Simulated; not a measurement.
# Cs4Cr4Cl12, PBE +U: a self-consistent calculation at fixed positions

Program: an electronic-structure code (development build), plane waves with its own PAW datasets. The cell is disordered. It was generated, and needn't be a real material.

## Input

Lengths are in Å, energies in eV and positions fractional. Keys for the starting density, mixing and convergence are left out.

```yaml
crystal:
  lattice:
    - [8.509032, 0.381557, -1.228126]
    - [-0.87112, 8.176976, 1.259703]
    - [-0.95923, 0.514631, 8.739142]
  atoms:
    - { symbol: Cs, position: [0.337617, 0.040754, 0.525472] }
    - { symbol: Cs, position: [0.081887, 0.198476, 0.882757] }
    - { symbol: Cs, position: [0.064752, 0.486386, 0.408682] }
    - { symbol: Cs, position: [0.888465, 0.77845, 0.673598] }
    - { symbol: Cr, position: [0.494023, 0.056127, 0.003023] }
    - { symbol: Cr, position: [0.332601, 0.435584, 0.161819] }
    - { symbol: Cr, position: [0.648054, 0.352665, 0.124303] }
    - { symbol: Cr, position: [0.397673, 0.482453, 0.75954] }
    - { symbol: Cl, position: [0.899521, 0.863379, 0.293676] }
    - { symbol: Cl, position: [0.910148, 0.48334, 0.012902] }
    - { symbol: Cl, position: [0.67584, 0.656882, 0.237199] }
    - { symbol: Cl, position: [0.486121, 0.533114, 0.47185] }
    - { symbol: Cl, position: [0.988089, 0.152291, 0.241884] }
    - { symbol: Cl, position: [0.871611, 0.853298, 0.021441] }
    - { symbol: Cl, position: [0.630089, 0.675831, 0.936545] }
    - { symbol: Cl, position: [0.688235, 0.275175, 0.544701] }
    - { symbol: Cl, position: [0.340065, 0.773124, 0.281087] }
    - { symbol: Cl, position: [0.706616, 0.405006, 0.780069] }
    - { symbol: Cl, position: [0.132245, 0.698348, 0.051026] }
    - { symbol: Cl, position: [0.692649, 0.046657, 0.804539] }
kpoints:
  mp_grid: { grid: [2, 3, 2], shift: [0.0, 0.0, 0.0] }
magnetization:
  spin_polarized: false
scf:
  occupations: { method: fermi_dirac }
  lower_state_search: "off"
hamiltonian:
  pseudopotentials: { kind: paw }
  xc: pbe
  hubbard:
    projectors: all-electron-ortho-atomic
    sites: [{ species: Cr, l: d, u_eff: 1.27 }]
basis:
  ecutwfc: 420
```

## Result

- Free energy: -49131.6391 eV per cell, -2456.5820 eV per atom (its zero depends on the PAW datasets)
- Energy extrapolated to zero smearing: -49131.2871 eV per cell
- Valence electrons: 176
- k-points at the start of the run: 8
- Spin: not polarised

Electrons near each atom are the smooth valence density's integral over a sphere (radii in Å: Cs 1.40, Cr 1.40, Cl 1.28). The spheres may overlap, only waves up to 11 Å⁻¹ are summed, and the values aren't ionic charges.

| Atom | Electrons |
|---|---|
| Cs 1 | 6.68 |
| Cs 2 | 6.69 |
| Cs 3 | 6.70 |
| Cs 4 | 6.70 |
| Cr 5 | 12.58 |
| Cr 6 | 12.60 |
| Cr 7 | 12.60 |
| Cr 8 | 12.63 |
| Cl 9 | 6.19 |
| Cl 10 | 6.19 |
| Cl 11 | 6.15 |
| Cl 12 | 6.14 |
| Cl 13 | 6.16 |
| Cl 14 | 6.24 |
| Cl 15 | 6.17 |
| Cl 16 | 6.15 |
| Cl 17 | 6.17 |
| Cl 18 | 6.17 |
| Cl 19 | 6.18 |
| Cl 20 | 6.17 |

Eigenvalues of the Hubbard occupation matrices (for one spin):

- Cr 5 3d: 0.07 0.09 0.47 0.86 0.93
- Cr 6 3d: 0.11 0.15 0.33 0.88 0.96
- Cr 7 3d: 0.13 0.20 0.56 0.72 0.82
- Cr 8 3d: 0.12 0.18 0.25 0.95 0.96

Long-wave Fourier components of the smooth valence density, as its integral over the cell times exp(-iG·r), in electrons:

| h k l | d, Å | Re | Im |
|---|---|---|---|
| 0 0 1 | 8.351 | 32.0 | -12.1 |
| 1 0 0 | 8.336 | -20.4 | 13.0 |
| 0 1 0 | 8.114 | -25.7 | -6.74 |
| 1 0 -1 | 6.747 | 2.34 | 16.7 |
| 0 1 1 | 6.530 | 5.52 | 1.44 |
| 1 -1 0 | 5.901 | 13.1 | -6.66 |
| 1 -1 -1 | 5.753 | -2.53 | -4.48 |
| 1 1 0 | 5.731 | 12.7 | 18.1 |
| 1 0 1 | 5.308 | -12.9 | 2.52 |
| 0 1 -1 | 5.299 | -5.98 | -9.05 |
| 1 1 -1 | 4.762 | -4.88 | 11.0 |
| 1 1 1 | 4.690 | -10.0 | 3.58 |
| 1 -1 1 | 4.229 | -2.13 | -1.68 |
| 0 0 2 | 4.176 | -1.31 | -10.0 |

This state isn't known to be the ground state.
